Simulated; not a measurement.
# O4Ni4K4, PBE +U: a self-consistent calculation at fixed positions

Program: an electronic-structure code (development build), plane waves with its own PAW datasets. The cell is a known structure type with other elements put in, at an estimated volume. It was generated, and needn't be a real material.

## Input

Lengths are in Å, energies in eV and positions fractional. Keys for the starting density, mixing and convergence are left out.

```yaml
crystal:
  lattice:
    - [0.0, 0.0, 5.21012327]
    - [4.73265649, -4.73265649, 2.60506214]
    - [4.73265649, 4.73265649, -2.60506214]
  atoms:
    - { symbol: O, position: [0.2469, 0.2065, 0.2065] }
    - { symbol: O, position: [0.5466, 0.2065, 0.7935] }
    - { symbol: O, position: [0.2469, 0.7935, 0.7935] }
    - { symbol: O, position: [0.9596, 0.7935, 0.2065] }
    - { symbol: Ni, position: [0.398, 0.204, 0.5], spin: 2.0 }
    - { symbol: Ni, position: [0.398, 0.5, 0.796], spin: -2.0 }
    - { symbol: Ni, position: [0.102, 0.796, 0.5], spin: 2.0 }
    - { symbol: Ni, position: [0.102, 0.5, 0.204], spin: -2.0 }
    - { symbol: K, position: [0.7413, 0.1771, 0.1771] }
    - { symbol: K, position: [0.0816, 0.1771, 0.8229] }
    - { symbol: K, position: [0.7413, 0.8229, 0.8229] }
    - { symbol: K, position: [0.4358, 0.8229, 0.1771] }
kpoints:
  mp_grid: { grid: [4, 3, 3], shift: [0.0, 0.5, 0.5] }
magnetization:
  spin_polarized: true
scf:
  occupations: { method: fermi_dirac }
hamiltonian:
  pseudopotentials: { kind: paw }
  xc: pbe
  hubbard:
    projectors: all-electron-ortho-atomic
    sites: [{ species: Ni, l: d, u_eff: 3.42 }]
basis:
  ecutwfc: 420
```

## Result

- Free energy: -31774.3713 eV per cell, -2647.8643 eV per atom (its zero depends on the PAW datasets)
- Energy extrapolated to zero smearing: -31774.3712 eV per cell
- Valence electrons: 132
- k-points at the start of the run: 19
- Spin: collinear
- Total spin moment of the cell: about 0.0 μB

Electrons near each atom are the smooth valence density's integral over a sphere (radii in Å: O 0.95, Ni 1.38, K 1.40). The spheres may overlap, only waves up to 11 Å⁻¹ are summed, and the values aren't ionic charges. The spin moments are the program's own, from other spheres that don't overlap.

| Atom | Electrons | Spin moment, μB |
|---|---|---|
| O 1 | 5.61 | 0.00 |
| O 2 | 5.61 | 0.00 |
| O 3 | 5.61 | 0.00 |
| O 4 | 5.61 | 0.00 |
| Ni 5 | 17.48 | 0.93 |
| Ni 6 | 17.48 | -0.93 |
| Ni 7 | 17.48 | 0.93 |
| Ni 8 | 17.48 | -0.93 |
| K 9 | 7.89 | 0.00 |
| K 10 | 7.89 | 0.00 |
| K 11 | 7.89 | 0.00 |
| K 12 | 7.89 | 0.00 |

Long-wave Fourier components of the smooth valence density, as its integral over the cell times exp(-iG·r), in electrons:

| h k l | d, Å | Re | Im |
|---|---|---|---|
| 0 0 1 | 6.693 | -4.09 | 0.00 |
| 0 1 0 | 6.693 | -4.09 | 0.00 |
| 0 1 1 | 4.733 | -11.2 | 0.00 |
| 0 1 -1 | 4.733 | -11.2 | 0.00 |
| 1 0 0 | 4.564 | -0.78 | -38.1 |
| 1 0 -1 | 4.564 | -0.78 | 38.1 |
| 1 1 0 | 4.564 | -0.78 | 38.1 |
| 1 1 -1 | 4.564 | -0.78 | -38.1 |
| 0 0 2 | 3.346 | -25.1 | 0.00 |
| 0 2 0 | 3.346 | -25.1 | 0.00 |
| 1 0 1 | 3.285 | 0.00 | -8.71 |
| 1 0 -2 | 3.285 | 0.00 | 8.71 |
| 1 1 1 | 3.285 | 0.00 | 8.71 |
| 1 1 -2 | 3.285 | 0.00 | -8.71 |

This state isn't known to be the ground state.
